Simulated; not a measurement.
# Pd8Sn8, r2SCAN: a self-consistent calculation at fixed positions

Program: an electronic-structure code (development build), plane waves with its own PAW datasets. The cell is a slab in vacuum. It was generated, and needn't be a real material.

## Input

Lengths are in Å, energies in eV and positions fractional. Keys for the starting density, mixing and convergence are left out.

```yaml
crystal:
  lattice:
    - [6.101031, 0.0, 0.0]
    - [-0.039449, 6.399552, 0.0]
    - [0.0, 0.0, 19.398981]
  atoms:
    - { symbol: Pd, position: [0.980612, 0.182462, 0.154865] }
    - { symbol: Pd, position: [0.986818, 0.169866, 0.352618] }
    - { symbol: Pd, position: [0.990935, 0.818258, 0.055682] }
    - { symbol: Pd, position: [0.002515, 0.801236, 0.254671] }
    - { symbol: Pd, position: [0.532769, 0.676522, 0.043238] }
    - { symbol: Pd, position: [0.489942, 0.660374, 0.253267] }
    - { symbol: Pd, position: [0.489742, 0.31548, 0.147958] }
    - { symbol: Pd, position: [0.509709, 0.299672, 0.349089] }
    - { symbol: Sn, position: [0.824139, 0.561814, 0.16292] }
    - { symbol: Sn, position: [0.797256, 0.601304, 0.346472] }
    - { symbol: Sn, position: [0.165356, 0.400116, 0.060117] }
    - { symbol: Sn, position: [0.164975, 0.396243, 0.255236] }
    - { symbol: Sn, position: [0.681531, 0.093324, 0.050567] }
    - { symbol: Sn, position: [0.662931, 0.097525, 0.253889] }
    - { symbol: Sn, position: [0.306693, 0.89605, 0.156034] }
    - { symbol: Sn, position: [0.330166, 0.919327, 0.354259] }
kpoints:
  mp_grid: { grid: [3, 3, 1], shift: [0.0, 0.5, 0.0] }
magnetization:
  spin_polarized: false
scf:
  occupations: { method: fermi_dirac, width: 0.1213 }
  lower_state_search: "off"
hamiltonian:
  pseudopotentials: { kind: paw }
  xc: r2scan
basis:
  ecutwfc: 500
```

## Result

- Free energy: -104196.1527 eV per cell, -6512.2595 eV per atom (its zero depends on the PAW datasets)
- Energy extrapolated to zero smearing: -104195.9739 eV per cell
- Valence electrons: 256
- k-points at the start of the run: 5
- Spin: not polarised

Electrons near each atom are the smooth valence density's integral over a sphere (radii in Å: Pd 1.40, Sn 1.40). The spheres may overlap, only waves up to 11 Å⁻¹ are summed, and the values aren't ionic charges.

| Atom | Electrons |
|---|---|
| Pd 1 | 17.54 |
| Pd 2 | 17.25 |
| Pd 3 | 17.23 |
| Pd 4 | 17.50 |
| Pd 5 | 17.11 |
| Pd 6 | 17.49 |
| Pd 7 | 17.47 |
| Pd 8 | 17.41 |
| Sn 9 | 12.41 |
| Sn 10 | 12.30 |
| Sn 11 | 12.23 |
| Sn 12 | 12.39 |
| Sn 13 | 12.22 |
| Sn 14 | 12.39 |
| Sn 15 | 12.27 |
| Sn 16 | 12.23 |

Long-wave Fourier components of the smooth valence density, as its integral over the cell times exp(-iG·r), in electrons:

| h k l | d, Å | Re | Im |
|---|---|---|---|
| 0 0 1 | 19.399 | 56.2 | -186 |
| 0 0 2 | 9.700 | -53.0 | -32.0 |
| 0 0 3 | 6.466 | 34.6 | -20.9 |
| 0 1 0 | 6.400 | -1.15 | -3.96 |
| 1 0 0 | 6.101 | 0.11 | 7.12 |
| 0 1 1 | 6.077 | -11.6 | 15.7 |
| 0 1 -1 | 6.077 | 5.00 | 11.7 |
| 1 0 1 | 5.820 | 4.67 | 1.81 |
| 1 0 -1 | 5.820 | -1.28 | 4.52 |
| 0 1 2 | 5.342 | 10.2 | 12.4 |
| 0 1 -2 | 5.342 | -2.21 | 3.10 |
| 1 0 2 | 5.164 | -2.66 | -2.25 |
| 1 0 -2 | 5.164 | -0.97 | 8.12 |
| 0 0 4 | 4.850 | -15.2 | -50.1 |

This state isn't known to be the ground state.
